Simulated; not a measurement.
# BrCr, HSE06: a self-consistent calculation at fixed positions

Program: an electronic-structure code (development build), plane waves with its own PAW datasets. The cell is a known structure type with other elements put in, at an estimated volume. It was generated, and needn't be a real material.

## Input

Lengths are in Å, energies in eV and positions fractional. Keys for the starting density, mixing and convergence are left out.

```yaml
crystal:
  lattice:
    - [0.0, 2.850995, 2.850995]
    - [2.850995, 0.0, 2.850995]
    - [2.850995, 2.850995, 0.0]
  atoms:
    - { symbol: Br, position: [0.0, 0.0, 0.0] }
    - { symbol: Cr, position: [0.25, 0.25, 0.25], spin: 3.0 }
kpoints:
  mp_grid: { grid: [3, 3, 3], shift: [0, 0, 0] }
magnetization:
  spin_polarized: true
scf:
  occupations: { method: fermi_dirac }
hamiltonian:
  pseudopotentials: { kind: paw }
  xc: hse06
basis:
  ecutwfc: 420
```

## Result

The hybrid ran on the mesh above. Its free energy and density were then corrected to a 6×6×6 mesh, by adding the change that a PBE run showed between the two meshes.

- Free energy: -6162.2074 eV per cell, -3081.1037 eV per atom (its zero depends on the PAW datasets)
- Valence electrons: 21
- k-points at the start of the run: 4
- Spin: collinear
- Total spin moment of the cell: about 4.9 μB

Electrons near each atom are the smooth valence density's integral over a sphere (radii in Å: Br 1.40, Cr 1.40). The spheres may overlap, only waves up to 11 Å⁻¹ are summed, and the values aren't ionic charges. The spin moments are the program's own, from other spheres that don't overlap.

| Atom | Electrons | Spin moment, μB |
|---|---|---|
| Br 1 | 6.37 | 0.05 |
| Cr 2 | 13.31 | 3.98 |

Long-wave Fourier components of the smooth valence density, as its integral over the cell times exp(-iG·r), in electrons:

| h k l | d, Å | Re | Im |
|---|---|---|---|
| 0 1 0 | 3.292 | 3.33 | -10.0 |
| 1 0 0 | 3.292 | 3.33 | -10.0 |
| 1 1 1 | 3.292 | 3.33 | 10.0 |
| 0 0 1 | 3.292 | 3.33 | -10.0 |
| 0 1 1 | 2.851 | -6.63 | 0.00 |
| 1 0 1 | 2.851 | -6.63 | 0.00 |
| 1 1 0 | 2.851 | -6.63 | 0.00 |
| 0 1 -1 | 2.016 | 7.68 | 0.00 |
| 1 0 -1 | 2.016 | 7.68 | 0.00 |
| 1 1 2 | 2.016 | 7.68 | 0.00 |
| 1 2 1 | 2.016 | 7.68 | 0.00 |
| 1 -1 0 | 2.016 | 7.68 | 0.00 |
| 2 1 1 | 2.016 | 7.68 | 0.00 |
| 0 2 1 | 1.719 | 0.17 | 5.65 |

This state isn't known to be the ground state.
